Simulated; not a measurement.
# Co2, PBE: a self-consistent calculation at fixed positions

Program: an electronic-structure code (development build), plane waves with its own PAW datasets. The cell is a known structure type with other elements put in, at an estimated volume. It was generated, and needn't be a real material.

## Input

Lengths are in Å, energies in eV and positions fractional. Keys for the starting density, mixing and convergence are left out.

```yaml
crystal:
  lattice:
    - [3.52034201, 1.760171, 1.760171]
    - [1.760171, 3.52034201, 1.760171]
    - [1.760171, 1.760171, 3.52034201]
  atoms:
    - { symbol: Co, position: [0.0, 0.0, 0.0], spin: 2.38, spin_axis: [0.14521, 0.55249, -0.82078] }
    - { symbol: Co, position: [0.5, 0.5, 0.5], spin: 2.38, spin_axis: [-0.02899, 0.83159, 0.55464] }
kpoints:
  mp_grid: { grid: [8, 8, 8], shift: [0.0, 0.0, 0.0] }
magnetization:
  noncollinear: true
  spin_orbit: false
scf:
  occupations: { method: fermi_dirac, width: 0.0528 }
hamiltonian:
  pseudopotentials: { kind: paw }
  xc: pbe
basis:
  ecutwfc: 420
```

## Result

The moments were held by a constraint that the input above leaves out: spin_locking {"lock_directions": true}.

- Free energy: -10252.0224 eV per cell, -5126.0112 eV per atom (its zero depends on the PAW datasets)
- Energy extrapolated to zero smearing: -10252.0036 eV per cell
- Valence electrons: 34
- k-points at the start of the run: 65
- Spin: spinor wavefunctions
- Total spin moment of the cell: about (0.2, 2.1, -0.4) μB

Electrons near each atom are the smooth valence density's integral over a sphere (radii in Å: Co 1.39). The spheres may overlap, only waves up to 11 Å⁻¹ are summed, and the values aren't ionic charges. The spin moments are the program's own, under a smooth weight round each atom that overlaps its neighbours', so an atom can show some of a neighbour's spin and they needn't add up to the total.

| Atom | Electrons | Spin moment (x, y, z), μB |
|---|---|---|
| Co 1 | 17.08 | 0.22, 0.84, -1.22 |
| Co 2 | 17.08 | -0.04, 1.25, 0.82 |

Long-wave Fourier components of the smooth valence density, as its integral over the cell times exp(-iG·r), in electrons:

| h k l | d, Å | Re | Im |
|---|---|---|---|
| 0 1 1 | 2.033 | 19.3 | 0.00 |
| 1 0 1 | 2.033 | 19.3 | 0.00 |
| 1 1 0 | 2.033 | 19.3 | 0.00 |
| 2 2 2 | 2.033 | 19.3 | 0.00 |
| 2 1 1 | 1.760 | 16.9 | 0.00 |
| 1 1 2 | 1.760 | 16.9 | 0.00 |
| 1 2 1 | 1.760 | 16.9 | 0.00 |
| 1 -1 0 | 1.245 | 10.8 | 0.00 |
| 0 1 -1 | 1.245 | 10.8 | 0.00 |
| 1 0 -1 | 1.245 | 10.8 | 0.00 |
| 2 3 3 | 1.245 | 10.8 | 0.00 |
| 3 2 3 | 1.245 | 10.8 | 0.00 |
| 3 3 2 | 1.245 | 10.8 | 0.00 |
| 2 0 0 | 1.061 | 7.96 | 0.00 |
